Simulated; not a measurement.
# CH4, PBE: a self-consistent calculation at fixed positions

Program: an electronic-structure code (development build), plane waves with its own PAW datasets. The system is an isolated atom, molecule or cluster in a periodic box.

## Input

Lengths are in Å, energies in eV and positions fractional. Keys for the starting density, mixing and convergence are left out.

```yaml
crystal:
  lattice:
    - [10.968329, 0.0, 0.0]
    - [0.0, 10.819875, 0.0]
    - [0.0, 0.0, 11.077714]
  atoms:
    - { symbol: C, position: [0.521157348, 0.487057779, 0.505516498] }
    - { symbol: H, position: [0.536377247, 0.429566364, 0.580431961] }
    - { symbol: H, position: [0.423752276, 0.514068143, 0.498279161] }
    - { symbol: H, position: [0.576247724, 0.570433636, 0.510894924] }
    - { symbol: H, position: [0.546572171, 0.442740861, 0.419568039] }
kpoints:
  mp_grid: { grid: [1, 1, 1], shift: [0.0, 0.0, 0.0] }
magnetization:
  spin_polarized: false
scf:
  occupations: { method: gaussian, width: 0.1025 }
  lower_state_search: "off"
hamiltonian:
  pseudopotentials: { kind: paw }
  xc: pbe
basis:
  ecutwfc: 420
```

## Result

- Free energy: -315.6547 eV per cell, -63.1309 eV per atom (its zero depends on the PAW datasets)
- Energy extrapolated to zero smearing: -315.6547 eV per cell
- Valence electrons: 8
- k-points at the start of the run: 1
- Spin: not polarised

Electrons near each atom are the smooth valence density's integral over a sphere (radii in Å: C 1.06, H 0.66). The spheres may overlap, only waves up to 11 Å⁻¹ are summed, and the values aren't ionic charges.

| Atom | Electrons |
|---|---|
| C 1 | 4.61 |
| H 2 | 0.92 |
| H 3 | 0.85 |
| H 4 | 0.88 |
| H 5 | 0.86 |

Long-wave Fourier components of the smooth valence density, as its integral over the cell times exp(-iG·r), in electrons:

| h k l | d, Å | Re | Im |
|---|---|---|---|
| 0 0 1 | 11.078 | -7.48 | 0.19 |
| 1 0 0 | 10.968 | -7.40 | 1.00 |
| 0 1 0 | 10.820 | -7.45 | -0.57 |
| 1 0 1 | 7.794 | 6.90 | -1.10 |
| 1 0 -1 | 7.794 | 6.95 | -0.73 |
| 0 1 1 | 7.740 | 6.98 | 0.30 |
| 0 1 -1 | 7.740 | 6.96 | 0.63 |
| 1 1 0 | 7.703 | 6.97 | -0.33 |
| 1 -1 0 | 7.703 | 6.82 | -1.46 |
| 1 1 1 | 6.324 | -6.52 | 0.49 |
| 1 1 -1 | 6.324 | -6.52 | 0.19 |
| 1 -1 1 | 6.324 | -6.37 | 1.46 |
| 1 -1 -1 | 6.324 | -6.44 | 1.12 |
| 0 0 2 | 5.539 | 6.14 | -0.34 |

This state isn't known to be the ground state.
